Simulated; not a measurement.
# CsHgF3, CAM-B3LYP: a self-consistent calculation at fixed positions

Program: an electronic-structure code (development build), plane waves with its own PAW datasets. The cell is strained, with displaced atoms. It was generated, and needn't be a real material.

## Input

Lengths are in Å, energies in eV and positions fractional. Keys for the starting density, mixing and convergence are left out.

```yaml
crystal:
  lattice:
    - [4.45788, -0.075084, 0.015032]
    - [-0.075084, 4.775941, -0.091663]
    - [0.015032, -0.091663, 4.651808]
  atoms:
    - { symbol: Cs, position: [0.960798, 0.943028, 0.990328] }
    - { symbol: Hg, position: [0.489571, 0.460048, 0.462091] }
    - { symbol: F, position: [0.009958, 0.532503, 0.535904] }
    - { symbol: F, position: [0.478439, 0.96689, 0.48361] }
    - { symbol: F, position: [0.48915, 0.486747, 0.998366] }
kpoints:
  mp_grid: { grid: [3, 2, 2], shift: [0, 0, 0] }
magnetization:
  spin_polarized: false
scf:
  occupations: { method: fermi_dirac }
hamiltonian:
  pseudopotentials: { kind: paw }
  xc: cam_b3lyp
basis:
  ecutwfc: 420
```

## Result

The hybrid ran on the mesh above. Its free energy and density were then corrected to a 4×4×4 mesh, by adding the change that a BLYP run showed between the two meshes.

- Free energy: -21974.4134 eV per cell, -4394.8827 eV per atom (its zero depends on the PAW datasets)
- Valence electrons: 50
- k-points at the start of the run: 8
- Spin: not polarised

Electrons near each atom are the smooth valence density's integral over a sphere (radii in Å: Cs 1.40, Hg 1.40, F 0.96). The spheres may overlap, only waves up to 11 Å⁻¹ are summed, and the values aren't ionic charges.

| Atom | Electrons |
|---|---|
| Cs 1 | 6.68 |
| Hg 2 | 18.32 |
| F 3 | 6.70 |
| F 4 | 6.68 |
| F 5 | 6.70 |

Long-wave Fourier components of the smooth valence density, as the integral over the cell of the density times exp(-iG·r), in electrons:

| h k l | d, Å | Re | Im |
|---|---|---|---|
| 0 1 0 | 4.771 | -16.8 | 0.09 |
| 0 0 1 | 4.649 | -16.3 | -2.58 |
| 1 0 0 | 4.456 | -16.9 | -1.45 |
| 0 1 -1 | 3.396 | 11.3 | 0.35 |
| 1 -1 0 | 3.311 | 11.0 | -3.37 |
| 0 1 1 | 3.267 | 8.91 | 2.93 |
| 1 0 1 | 3.226 | 10.2 | 7.51 |
| 1 0 -1 | 3.208 | 10.6 | -2.71 |
| 1 1 0 | 3.205 | 9.97 | 6.45 |
| 1 -1 1 | 2.737 | 6.62 | -1.02 |
| 1 1 -1 | 2.666 | 5.97 | 2.03 |
| 1 -1 -1 | 2.658 | 7.00 | 5.09 |
| 1 1 1 | 2.612 | 6.39 | -3.90 |
| 0 2 0 | 2.386 | 23.4 | 6.71 |

This state isn't known to be the ground state.
